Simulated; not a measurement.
# Cr4S8Cd2, r2SCAN: a self-consistent calculation at fixed positions

Program: an electronic-structure code (development build), plane waves with its own PAW datasets. The cell is a slab in vacuum. It was generated, and needn't be a real material.

## Input

Lengths are in Å, energies in eV and positions fractional. Keys for the starting density, mixing and convergence are left out.

```yaml
crystal:
  lattice:
    - [7.40845, 0.0, 0.0]
    - [-3.799944, -16.32329, 0.0]
    - [0.0, 0.0, 15.026236]
  atoms:
    - { symbol: Cr, position: [0.449299, 0.415058, 0.100016] }
    - { symbol: Cr, position: [0.923449, 0.410437, 0.069613] }
    - { symbol: Cr, position: [0.797564, 0.622984, 0.014069] }
    - { symbol: Cr, position: [0.391725, 0.909797, 0.099505] }
    - { symbol: S, position: [0.861418, 0.269243, 0.041897] }
    - { symbol: S, position: [0.510881, 0.575326, 0.146624] }
    - { symbol: S, position: [0.490613, 0.07319, 0.152786] }
    - { symbol: S, position: [0.027507, 0.079633, 0.157893] }
    - { symbol: S, position: [0.325891, 0.282697, 0.04381] }
    - { symbol: S, position: [0.931827, 0.550002, 0.156446] }
    - { symbol: S, position: [0.871881, 0.763557, 0.05069] }
    - { symbol: S, position: [0.367295, 0.786579, 0.027732] }
    - { symbol: Cd, position: [0.339929, 0.66392, 0.148894] }
    - { symbol: Cd, position: [0.547548, 0.162504, 0.034913] }
kpoints:
  mp_grid: { grid: [3, 2, 1], shift: [0.5, 0.5, 0.0] }
magnetization:
  spin_polarized: false
scf:
  occupations: { method: fermi_dirac }
  lower_state_search: "off"
hamiltonian:
  pseudopotentials: { kind: paw }
  xc: r2scan
basis:
  ecutwfc: 500
```

## Result

- Free energy: -37289.9218 eV per cell, -2663.5658 eV per atom (its zero depends on the PAW datasets)
- Energy extrapolated to zero smearing: -37289.5167 eV per cell
- Valence electrons: 144
- k-points at the start of the run: 3
- Spin: not polarised

Electrons near each atom are the smooth valence density's integral over a sphere (radii in Å: Cr 1.40, S 1.32, Cd 1.40). The spheres may overlap, only waves up to 11 Å⁻¹ are summed, and the values aren't ionic charges.

| Atom | Electrons |
|---|---|
| Cr 1 | 12.65 |
| Cr 2 | 12.67 |
| Cr 3 | 12.67 |
| Cr 4 | 12.65 |
| S 5 | 5.14 |
| S 6 | 5.36 |
| S 7 | 5.13 |
| S 8 | 4.77 |
| S 9 | 5.06 |
| S 10 | 5.04 |
| S 11 | 5.00 |
| S 12 | 5.13 |
| Cd 13 | 18.74 |
| Cd 14 | 18.66 |

Long-wave Fourier components of the smooth valence density, as its integral over the cell times exp(-iG·r), in electrons:

| h k l | d, Å | Re | Im |
|---|---|---|---|
| 0 1 0 | 16.323 | -21.8 | 1.67 |
| 0 0 1 | 15.026 | 115 | -68.3 |
| 0 1 1 | 11.055 | -9.97 | 8.49 |
| 0 1 -1 | 11.055 | -23.0 | -15.3 |
| 0 2 0 | 8.162 | -6.42 | -20.8 |
| 0 0 2 | 7.513 | 51.0 | -92.4 |
| 1 -1 0 | 7.234 | -27.2 | -11.8 |
| 1 0 0 | 7.215 | -33.4 | -3.31 |
| 0 2 1 | 7.172 | -21.8 | -18.3 |
| 0 2 -1 | 7.172 | 1.05 | -5.55 |
| 0 1 2 | 6.825 | -0.69 | 2.40 |
| 0 1 -2 | 6.825 | -8.60 | -29.0 |
| 1 -1 1 | 6.518 | -17.7 | -3.41 |
| 1 -1 -1 | 6.518 | -27.9 | -28.3 |

This state isn't known to be the ground state.
